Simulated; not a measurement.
# In4As4Ca2, r2SCAN: a self-consistent calculation at fixed positions

Program: an electronic-structure code (development build), plane waves with its own PAW datasets. The cell is disordered. It was generated, and needn't be a real material.

## Input

Lengths are in Å, energies in eV and positions fractional. Keys for the starting density, mixing and convergence are left out.

```yaml
crystal:
  lattice:
    - [6.366378, 0.733792, -0.907866]
    - [1.002373, 7.337822, 0.240454]
    - [0.742133, -0.790837, 6.067282]
  atoms:
    - { symbol: In, position: [0.260207, 0.141414, 0.00792] }
    - { symbol: In, position: [0.304686, 0.023514, 0.506652] }
    - { symbol: In, position: [0.686927, 0.224187, 0.144897] }
    - { symbol: In, position: [0.097012, 0.539704, 0.924407] }
    - { symbol: As, position: [0.76073, 0.863818, 0.932458] }
    - { symbol: As, position: [0.384047, 0.765099, 0.850309] }
    - { symbol: As, position: [0.277778, 0.664886, 0.442987] }
    - { symbol: As, position: [0.614423, 0.635849, 0.196251] }
    - { symbol: Ca, position: [0.571078, 0.326221, 0.656919] }
    - { symbol: Ca, position: [0.008026, 0.413081, 0.415074] }
kpoints:
  mp_grid: { grid: [3, 3, 3], shift: [0.0, 0.5, 0.0] }
magnetization:
  spin_polarized: false
scf:
  occupations: { method: fermi_dirac }
  lower_state_search: "off"
hamiltonian:
  pseudopotentials: { kind: paw }
  xc: r2scan
basis:
  ecutwfc: 500
```

## Result

- Free energy: -45548.9998 eV per cell, -4554.9000 eV per atom (its zero depends on the PAW datasets)
- Energy extrapolated to zero smearing: -45548.8920 eV per cell
- Valence electrons: 132
- k-points at the start of the run: 14
- Spin: not polarised

Electrons near each atom are the smooth valence density's integral over a sphere (radii in Å: In 1.40, As 1.40, Ca 1.40). The spheres may overlap, only waves up to 11 Å⁻¹ are summed, and the values aren't ionic charges.

| Atom | Electrons |
|---|---|
| In 1 | 11.41 |
| In 2 | 11.42 |
| In 3 | 11.44 |
| In 4 | 11.42 |
| As 5 | 13.83 |
| As 6 | 13.99 |
| As 7 | 14.02 |
| As 8 | 13.90 |
| Ca 9 | 8.38 |
| Ca 10 | 8.47 |

Long-wave Fourier components of the smooth valence density, as its integral over the cell times exp(-iG·r), in electrons:

| h k l | d, Å | Re | Im |
|---|---|---|---|
| 0 1 0 | 7.173 | -7.77 | 15.0 |
| 1 0 0 | 6.281 | -20.4 | -14.6 |
| 0 0 1 | 6.144 | 17.1 | -2.26 |
| 1 1 0 | 5.409 | -1.70 | -10.4 |
| 0 1 -1 | 4.843 | 14.7 | -3.47 |
| 0 1 1 | 4.507 | 0.33 | 14.5 |
| 1 0 -1 | 4.427 | -12.7 | 19.0 |
| 1 0 1 | 4.358 | 11.0 | 18.6 |
| 1 -1 0 | 4.249 | -15.1 | 7.13 |
| 1 1 -1 | 4.205 | -5.75 | 10.0 |
| 1 1 1 | 3.929 | -24.9 | 3.63 |
| 0 2 0 | 3.586 | -14.3 | -14.8 |
| 1 -1 1 | 3.549 | 13.9 | 3.83 |
| 1 2 0 | 3.495 | -1.59 | -0.31 |

This state isn't known to be the ground state.
